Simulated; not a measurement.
# P2In2, PBEsol: a self-consistent calculation at fixed positions

Program: an electronic-structure code (development build), plane waves with its own PAW datasets. The cell is strained, with displaced atoms. It was generated, and needn't be a real material.

## Input

Lengths are in Å, energies in eV and positions fractional. Keys for the starting density, mixing and convergence are left out.

```yaml
crystal:
  lattice:
    - [-2.917468, 5.818119, 3.0384]
    - [3.047336, 0.084373, 2.999522]
    - [3.055176, 2.939647, 0.076533]
  atoms:
    - { symbol: P, position: [0.114466, 0.382803, 0.256131] }
    - { symbol: P, position: [0.617108, 0.87288, 0.252571] }
    - { symbol: In, position: [0.993381, 0.99419, 0.005148] }
    - { symbol: In, position: [0.50047, 0.494616, 0.017023] }
kpoints:
  mp_grid: { grid: [3, 5, 5], shift: [0.5, 0.5, 0.0] }
magnetization:
  spin_polarized: false
scf:
  occupations: { method: methfessel_paxton, width: 0.0104 }
  lower_state_search: "off"
hamiltonian:
  pseudopotentials: { kind: paw }
  xc: pbesol
basis:
  ecutwfc: 420
```

## Result

- Free energy: -12531.6347 eV per cell, -3132.9087 eV per atom (its zero depends on the PAW datasets)
- Energy extrapolated to zero smearing: -12531.6347 eV per cell
- Valence electrons: 36
- k-points at the start of the run: 38
- Spin: not polarised

Electrons near each atom are the smooth valence density's integral over a sphere (radii in Å: P 1.39, In 1.40). The spheres may overlap, only waves up to 11 Å⁻¹ are summed, and the values aren't ionic charges.

| Atom | Electrons |
|---|---|
| P 1 | 4.50 |
| P 2 | 4.53 |
| In 3 | 11.57 |
| In 4 | 11.54 |

Long-wave Fourier components of the smooth valence density, as its integral over the cell times exp(-iG·r), in electrons:

| h k l | d, Å | Re | Im |
|---|---|---|---|
| 1 0 0 | 6.819 | 0.05 | 0.55 |
| 0 1 1 | 3.676 | 0.20 | 0.81 |
| 0 1 0 | 3.557 | -0.11 | 0.13 |
| 1 1 1 | 3.509 | 16.9 | 4.60 |
| 1 0 1 | 3.505 | 0.04 | 1.02 |
| 2 0 0 | 3.409 | 17.2 | -3.93 |
| 0 0 1 | 3.390 | 16.4 | -5.72 |
| 1 -1 0 | 3.376 | 16.2 | 4.28 |
| 1 -1 -1 | 3.018 | 11.5 | 0.43 |
| 1 1 0 | 2.969 | 11.5 | 0.69 |
| 2 0 1 | 2.901 | 11.3 | -0.73 |
| 2 1 1 | 2.758 | 0.04 | 1.11 |
| 1 0 -1 | 2.715 | -0.03 | -0.17 |
| 2 -1 0 | 2.678 | -0.11 | 0.67 |

This state isn't known to be the ground state.
